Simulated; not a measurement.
# Sb4Ce4Te4, a composed functional: a self-consistent calculation at fixed positions

Program: an electronic-structure code (development build), plane waves with its own PAW datasets. The cell is strained, with displaced atoms. It was generated, and needn't be a real material.

## Input

Lengths are in Å, energies in eV and positions fractional. Keys for the starting density, mixing and convergence are left out.

```yaml
crystal:
  lattice:
    - [19.410533, -0.01683, 0.257744]
    - [-0.003847, 4.422309, -0.082426]
    - [0.059101, -0.082691, 4.419669]
  atoms:
    - { symbol: Sb, position: [0.497322, 0.75204, 0.266788] }
    - { symbol: Sb, position: [0.988385, 0.345963, 0.778363] }
    - { symbol: Sb, position: [0.021955, 0.720006, 0.219918] }
    - { symbol: Sb, position: [0.504519, 0.307233, 0.795399] }
    - { symbol: Ce, position: [0.362724, 0.242746, 0.299584] }
    - { symbol: Ce, position: [0.132561, 0.705284, 0.709445] }
    - { symbol: Ce, position: [0.856512, 0.217593, 0.250515] }
    - { symbol: Ce, position: [0.632335, 0.734976, 0.762567] }
    - { symbol: Te, position: [0.188493, 0.22029, 0.350235] }
    - { symbol: Te, position: [0.306284, 0.722399, 0.784401] }
    - { symbol: Te, position: [0.678411, 0.265062, 0.252138] }
    - { symbol: Te, position: [0.824145, 0.655637, 0.757802] }
kpoints:
  mp_grid: { grid: [1, 4, 4], shift: [0.0, 0.5, 0.0] }
magnetization:
  spin_polarized: false
scf:
  occupations: { method: fermi_dirac }
  lower_state_search: "off"
hamiltonian:
  pseudopotentials: { kind: paw }
  xc: { exchange: b88, correlation: pbe }
basis:
  ecutwfc: 420
```

## Result

- Free energy: -80439.7768 eV per cell, -6703.3147 eV per atom (its zero depends on the PAW datasets)
- Energy extrapolated to zero smearing: -80439.2359 eV per cell
- Valence electrons: 172
- k-points at the start of the run: 8
- Spin: not polarised

Electrons near each atom are the smooth valence density's integral over a sphere (radii in Å: Sb 1.40, Ce 1.40, Te 1.40). The spheres may overlap, only waves up to 11 Å⁻¹ are summed, and the values aren't ionic charges.

| Atom | Electrons |
|---|---|
| Sb 1 | 13.12 |
| Sb 2 | 13.18 |
| Sb 3 | 13.22 |
| Sb 4 | 13.13 |
| Ce 5 | 9.24 |
| Ce 6 | 9.41 |
| Ce 7 | 9.30 |
| Ce 8 | 9.29 |
| Te 9 | 14.25 |
| Te 10 | 14.17 |
| Te 11 | 14.19 |
| Te 12 | 14.23 |

Long-wave Fourier components of the smooth valence density, as the integral over the cell of the density times exp(-iG·r), in electrons:

| h k l | d, Å | Re | Im |
|---|---|---|---|
| 1 0 0 | 19.405 | 0.17 | -1.63 |
| 2 0 0 | 9.703 | 8.95 | -2.91 |
| 3 0 0 | 6.468 | -2.66 | 4.04 |
| 4 0 0 | 4.851 | 10.6 | -6.08 |
| 0 1 0 | 4.420 | -21.4 | 0.40 |
| 0 0 1 | 4.416 | -1.56 | 1.82 |
| 1 0 1 | 4.331 | -1.72 | 11.3 |
| 1 -1 0 | 4.311 | -10.5 | -7.88 |
| 1 1 0 | 4.309 | -1.12 | -3.40 |
| 1 0 -1 | 4.282 | -0.97 | 4.73 |
| 2 0 1 | 4.060 | -0.89 | 5.35 |
| 2 -1 0 | 4.024 | -4.32 | -7.57 |
| 2 1 0 | 4.021 | -10.2 | 1.22 |
| 2 0 -1 | 3.980 | 19.0 | 6.03 |

This state isn't known to be the ground state. Spin polarisation was switched off, and a magnetic state may lie much lower.
